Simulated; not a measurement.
# NiPtF6, PBE with spin-orbit coupling: a self-consistent calculation at fixed positions

Program: an electronic-structure code (development build), plane waves with its own PAW datasets. The cell is a crystal's, with a point defect. It was generated, and needn't be a real material.

## Input

Lengths are in Å, energies in eV and positions fractional. Keys for the starting density, mixing and convergence are left out.

```yaml
crystal:
  lattice:
    - [4.842706, -0.15744, 0.104734]
    - [-2.5577, 4.313935, -0.173236]
    - [-2.369928, 1.361365, 4.215147]
  atoms:
    - { symbol: Ni, position: [0.479486, 0.484617, 0.509317], spin: 2, spin_axis: [-0.79697, -0.13763, -0.58813] }
    - { symbol: Pt, position: [0.215935, 0.083132, 0.821846] }
    - { symbol: F, position: [0.882279, 0.368596, 0.794426] }
    - { symbol: F, position: [0.629174, 0.770178, 0.764979] }
    - { symbol: F, position: [0.793358, 0.885665, 0.267623] }
    - { symbol: F, position: [0.113233, 0.639784, 0.242404] }
    - { symbol: F, position: [0.367243, 0.215423, 0.27739] }
    - { symbol: F, position: [0.029691, 0.031766, 0.016179] }
kpoints:
  mp_grid: { grid: [5, 5, 4], shift: [0.0, 0.5, 0.0] }
magnetization:
  noncollinear: true
  spin_orbit: true
scf:
  occupations: { method: gaussian, width: 0.0193 }
hamiltonian:
  pseudopotentials: { kind: paw_fr }
  xc: pbe
basis:
  ecutwfc: 420
```

## Result

- Free energy: -23227.1819 eV per cell, -2903.3977 eV per atom (its zero depends on the PAW datasets)
- Energy extrapolated to zero smearing: -23227.1817 eV per cell
- Valence electrons: 78
- k-points at the start of the run: 100
- Spin: spinor wavefunctions
- Total spin moment of the cell: about (0.2, 0.2, -0.7) μB

Electrons near each atom are the smooth valence density's integral over a sphere (radii in Å: Ni 1.38, Pt 1.40, F 0.96). The spheres may overlap, only waves up to 11 Å⁻¹ are summed, and the values aren't ionic charges. The spin moments are the program's own, under a smooth weight round each atom that overlaps its neighbours', so an atom can show some of a neighbour's spin and they needn't add up to the total.

| Atom | Electrons | Spin moment (x, y, z), μB |
|---|---|---|
| Ni 1 | 18.35 | -0.11, 0.06, -0.57 |
| Pt 2 | 18.60 | 0.09, 0.04, -0.04 |
| F 3 | 6.62 | 0.01, 0.00, -0.04 |
| F 4 | 6.65 | 0.01, 0.01, -0.05 |
| F 5 | 6.64 | 0.00, 0.00, -0.05 |
| F 6 | 6.65 | -0.01, 0.00, -0.05 |
| F 7 | 6.70 | 0.09, 0.04, 0.01 |
| F 8 | 7.44 | 0.14, 0.04, 0.06 |

Long-wave Fourier components of the smooth valence density, as its integral over the cell times exp(-iG·r), in electrons:

| h k l | d, Å | Re | Im |
|---|---|---|---|
| 0 0 1 | 4.300 | -2.56 | 6.17 |
| 0 1 0 | 4.082 | 0.78 | -4.90 |
| 1 -1 -1 | 4.011 | -8.94 | -7.37 |
| 1 0 0 | 3.903 | -3.77 | -9.63 |
| 1 -1 0 | 3.699 | 28.9 | -6.07 |
| 0 1 1 | 3.445 | 28.5 | 0.75 |
| 1 0 -1 | 3.439 | 21.8 | -1.71 |
| 0 1 -1 | 2.636 | 13.8 | -3.40 |
| 1 0 1 | 2.541 | 18.0 | -3.02 |
| 1 -1 -2 | 2.505 | 7.09 | -0.22 |
| 1 -2 -1 | 2.502 | 6.44 | -4.23 |
| 2 -1 -1 | 2.416 | -3.62 | 0.69 |
| 1 1 0 | 2.369 | 3.38 | -3.08 |
| 1 -1 1 | 2.281 | -7.44 | -0.32 |

This state isn't known to be the ground state.
